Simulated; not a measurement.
# PdB2Ru2, PBEsol +U: a self-consistent calculation at fixed positions

Program: an electronic-structure code (development build), plane waves with its own PAW datasets. The cell is a crystal's, with a point defect. It was generated, and needn't be a real material.

## Input

Lengths are in Å, energies in eV and positions fractional. Keys for the starting density, mixing and convergence are left out.

```yaml
crystal:
  lattice:
    - [0.006216, 3.577126, -0.012332]
    - [3.590308, 0.006216, -0.003368]
    - [1.802191, 1.806057, -4.192059]
  atoms:
    - { symbol: Pd, position: [0.037889, 0.877193, 0.009649], spin: 1, spin_axis: [0.66587, 0.26473, 0.69752] }
    - { symbol: B, position: [0.332031, 0.406346, 0.28243] }
    - { symbol: B, position: [0.565746, 0.683191, 0.775811] }
    - { symbol: Ru, position: [0.769701, 0.199529, 0.504488], spin: 2, spin_axis: [-0.57468, -0.14649, 0.80516] }
    - { symbol: Ru, position: [0.25297, 0.806901, 0.456658], spin: 2, spin_axis: [0.23981, 0.89607, -0.37357] }
kpoints:
  mp_grid: { grid: [6, 6, 4], shift: [0.0, 0.0, 0.5] }
magnetization:
  noncollinear: true
  spin_orbit: false
scf:
  occupations: { method: fermi_dirac }
hamiltonian:
  pseudopotentials: { kind: paw }
  xc: pbesol
  hubbard:
    projectors: all-electron-ortho-atomic
    sites: [{ species: Pd, l: d, u_eff: 3.01 }]
basis:
  ecutwfc: 420
```

## Result

- Free energy: -18839.7483 eV per cell, -3767.9497 eV per atom (its zero depends on the PAW datasets)
- Energy extrapolated to zero smearing: -18839.6798 eV per cell
- Valence electrons: 56
- k-points at the start of the run: 144
- Spin: spinor wavefunctions, with every site's spin moment under 0.01 μB

Electrons near each atom are the smooth valence density's integral over a sphere (radii in Å: Pd 1.40, B 1.15, Ru 1.40). The spheres may overlap, only waves up to 11 Å⁻¹ are summed, and the values aren't ionic charges.

| Atom | Electrons |
|---|---|
| Pd 1 | 17.75 |
| B 2 | 3.83 |
| B 3 | 3.46 |
| Ru 4 | 16.40 |
| Ru 5 | 16.30 |

Eigenvalues of the Hubbard occupation matrices (spin and orbital together):

- Pd 1 4d: 0.86 0.86 0.90 0.90 0.92 0.92 0.95 0.95 0.96 0.96

Long-wave Fourier components of the smooth valence density, as its integral over the cell times exp(-iG·r), in electrons:

| h k l | d, Å | Re | Im |
|---|---|---|---|
| 0 0 1 | 4.184 | -9.80 | -3.80 |
| 0 1 1 | 3.302 | 3.47 | 8.82 |
| 1 0 1 | 3.297 | 5.70 | -4.17 |
| 0 1 0 | 3.297 | 14.0 | 9.09 |
| 1 0 0 | 3.281 | 11.0 | -3.78 |
| 1 1 1 | 2.538 | -5.18 | 3.72 |
| 1 -1 0 | 2.530 | -8.06 | -6.49 |
| 1 0 2 | 2.207 | 13.8 | -2.18 |
| 0 1 2 | 2.205 | 8.17 | 4.63 |
| 0 1 -1 | 2.201 | 0.66 | 6.94 |
| 1 0 -1 | 2.192 | 10.6 | -1.25 |
| 1 1 2 | 2.176 | 20.6 | 5.34 |
| 1 -1 1 | 2.168 | 14.8 | -6.78 |
| 1 1 0 | 2.164 | 19.3 | 3.14 |

This state isn't known to be the ground state.
